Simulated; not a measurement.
# Cr3Al12, r2SCAN: a self-consistent calculation at fixed positions

Program: an electronic-structure code (development build), plane waves with its own PAW datasets. The cell is a slab in vacuum. It was generated, and needn't be a real material.

## Input

Lengths are in Å, energies in eV and positions fractional. Keys for the starting density, mixing and convergence are left out.

```yaml
crystal:
  lattice:
    - [4.958329, 0.0, 0.0]
    - [0.814354, 4.924174, 0.0]
    - [0.0, 0.0, 24.28125555]
  atoms:
    - { symbol: Cr, position: [0.193495, 0.377822, 0.39049785] }
    - { symbol: Cr, position: [0.196161, 0.878872, 0.55663958] }
    - { symbol: Al, position: [0.01196, 0.760057, 0.64973826] }
    - { symbol: Cr, position: [0.869394, 0.209821, 0.64676809] }
    - { symbol: Al, position: [0.363709, 0.081701, 0.64993573] }
    - { symbol: Al, position: [0.053523, 0.910289, 0.37366619] }
    - { symbol: Al, position: [0.053258, 0.38154, 0.56405789] }
    - { symbol: Al, position: [0.674573, 0.546871, 0.37619596] }
    - { symbol: Al, position: [0.663469, 0.010076, 0.55584699] }
    - { symbol: Al, position: [0.540682, 0.065045, 0.35006427] }
    - { symbol: Al, position: [0.554683, 0.600338, 0.58845918] }
    - { symbol: Al, position: [0.393083, 0.042838, 0.4653378] }
    - { symbol: Al, position: [0.453634, 0.551904, 0.49662471] }
    - { symbol: Al, position: [0.940181, 0.222167, 0.46375669] }
    - { symbol: Al, position: [0.956692, 0.729427, 0.47364913] }
kpoints:
  mp_grid: { grid: [4, 4, 1], shift: [0.0, 0.0, 0.0] }
magnetization:
  spin_polarized: false
scf:
  occupations: { method: gaussian, width: 0.0475 }
  lower_state_search: "off"
hamiltonian:
  pseudopotentials: { kind: paw }
  xc: r2scan
efield:
  axis: 3
  dipole_correction: true
basis:
  ecutwfc: 500
```

## Result

- Free energy: -16625.1377 eV per cell, -1108.3425 eV per atom (its zero depends on the PAW datasets)
- Energy extrapolated to zero smearing: -16625.1342 eV per cell
- Valence electrons: 78
- k-points at the start of the run: 10
- Spin: not polarised

Electrons near each atom are the smooth valence density's integral over a sphere (radii in Å: Cr 1.40, Al 1.40). The spheres may overlap, only waves up to 11 Å⁻¹ are summed, and the values aren't ionic charges.

| Atom | Electrons |
|---|---|
| Cr 1 | 13.60 |
| Cr 2 | 14.02 |
| Al 3 | 2.26 |
| Cr 4 | 13.50 |
| Al 5 | 2.17 |
| Al 6 | 2.18 |
| Al 7 | 2.43 |
| Al 8 | 2.07 |
| Al 9 | 2.47 |
| Al 10 | 2.18 |
| Al 11 | 2.65 |
| Al 12 | 2.48 |
| Al 13 | 2.52 |
| Al 14 | 2.61 |
| Al 15 | 2.49 |

Long-wave Fourier components of the smooth valence density, as its integral over the cell times exp(-iG·r), in electrons:

| h k l | d, Å | Re | Im |
|---|---|---|---|
| 0 0 1 | 24.281 | -61.0 | 7.18 |
| 0 0 2 | 12.141 | 22.2 | -8.59 |
| 0 0 3 | 8.094 | 12.2 | 4.59 |
| 0 0 4 | 6.070 | -24.4 | -1.09 |
| 0 1 0 | 4.924 | 5.16 | -10.2 |
| 1 0 0 | 4.892 | 15.5 | -13.0 |
| 0 0 5 | 4.856 | 16.0 | 3.37 |
| 0 1 1 | 4.826 | -3.79 | 14.9 |
| 0 1 -1 | 4.826 | -4.79 | -5.38 |
| 1 0 1 | 4.795 | -19.9 | 18.5 |
| 1 0 -1 | 4.795 | -2.68 | 7.58 |
| 0 1 2 | 4.563 | 5.73 | -8.05 |
| 0 1 -2 | 4.563 | 0.11 | 22.6 |
| 1 0 2 | 4.537 | 12.0 | -18.0 |

This state isn't known to be the ground state.
